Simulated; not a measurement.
# Cu4La4Fe2, r2SCAN: a self-consistent calculation at fixed positions

Program: an electronic-structure code (development build), plane waves with its own PAW datasets. The cell is a known structure type with other elements put in, then strained and with its atoms displaced. It was generated, and needn't be a real material.

## Input

Lengths are in Å, energies in eV and positions fractional. Keys for the starting density, mixing and convergence are left out.

```yaml
crystal:
  lattice:
    - [7.808501, 0.150683, -0.07257]
    - [0.150683, 7.69449, -0.136556]
    - [-0.036309, -0.068324, 3.847156]
  atoms:
    - { symbol: Cu, position: [0.365517, 0.880478, 0.987368] }
    - { symbol: Cu, position: [0.120136, 0.372549, 0.006491] }
    - { symbol: Cu, position: [0.611351, 0.118959, 0.006229] }
    - { symbol: Cu, position: [0.886618, 0.620245, 0.982681] }
    - { symbol: La, position: [0.163215, 0.681476, 0.495009] }
    - { symbol: La, position: [0.315777, 0.164976, 0.478328] }
    - { symbol: La, position: [0.830455, 0.325221, 0.51496] }
    - { symbol: La, position: [0.66731, 0.816248, 0.506347] }
    - { symbol: Fe, position: [0.99474, 0.988456, 0.97654] }
    - { symbol: Fe, position: [0.492348, 0.497478, 0.990395] }
kpoints:
  mp_grid: { grid: [3, 3, 5], shift: [0.0, 0.0, 0.0] }
magnetization:
  spin_polarized: false
scf:
  occupations: { method: fermi_dirac, width: 0.1338 }
  lower_state_search: "off"
hamiltonian:
  pseudopotentials: { kind: paw }
  xc: r2scan
basis:
  ecutwfc: 500
```

## Result

- Free energy: -60550.9506 eV per cell, -6055.0951 eV per atom (its zero depends on the PAW datasets)
- Energy extrapolated to zero smearing: -60550.5273 eV per cell
- Valence electrons: 152
- k-points at the start of the run: 23
- Spin: not polarised

Electrons near each atom are the smooth valence density's integral over a sphere (radii in Å: Cu 1.40, La 1.40, Fe 1.40). The spheres may overlap, only waves up to 11 Å⁻¹ are summed, and the values aren't ionic charges.

| Atom | Electrons |
|---|---|
| Cu 1 | 18.58 |
| Cu 2 | 18.57 |
| Cu 3 | 18.50 |
| Cu 4 | 18.61 |
| La 5 | 8.22 |
| La 6 | 8.21 |
| La 7 | 8.20 |
| La 8 | 8.20 |
| Fe 9 | 15.16 |
| Fe 10 | 15.11 |

Long-wave Fourier components of the smooth valence density, as its integral over the cell times exp(-iG·r), in electrons:

| h k l | d, Å | Re | Im |
|---|---|---|---|
| 1 0 0 | 7.803 | 2.01 | -2.96 |
| 0 1 0 | 7.687 | 1.08 | 0.99 |
| 1 1 0 | 5.584 | -14.7 | 0.49 |
| 1 -1 0 | 5.374 | -14.3 | -3.18 |
| 2 0 0 | 3.902 | 17.6 | 1.12 |
| 0 0 1 | 3.845 | 67.2 | 4.24 |
| 0 2 0 | 3.843 | 15.0 | 1.82 |
| 2 1 0 | 3.534 | -29.9 | -1.28 |
| 1 2 0 | 3.502 | 26.4 | 2.69 |
| 0 1 -1 | 3.488 | 3.55 | -0.59 |
| 1 0 -1 | 3.473 | 1.79 | -4.06 |
| 2 -1 0 | 3.426 | 25.5 | -0.03 |
| 1 0 1 | 3.425 | -1.35 | -0.34 |
| 1 -2 0 | 3.397 | -30.1 | -2.21 |

This state isn't known to be the ground state.
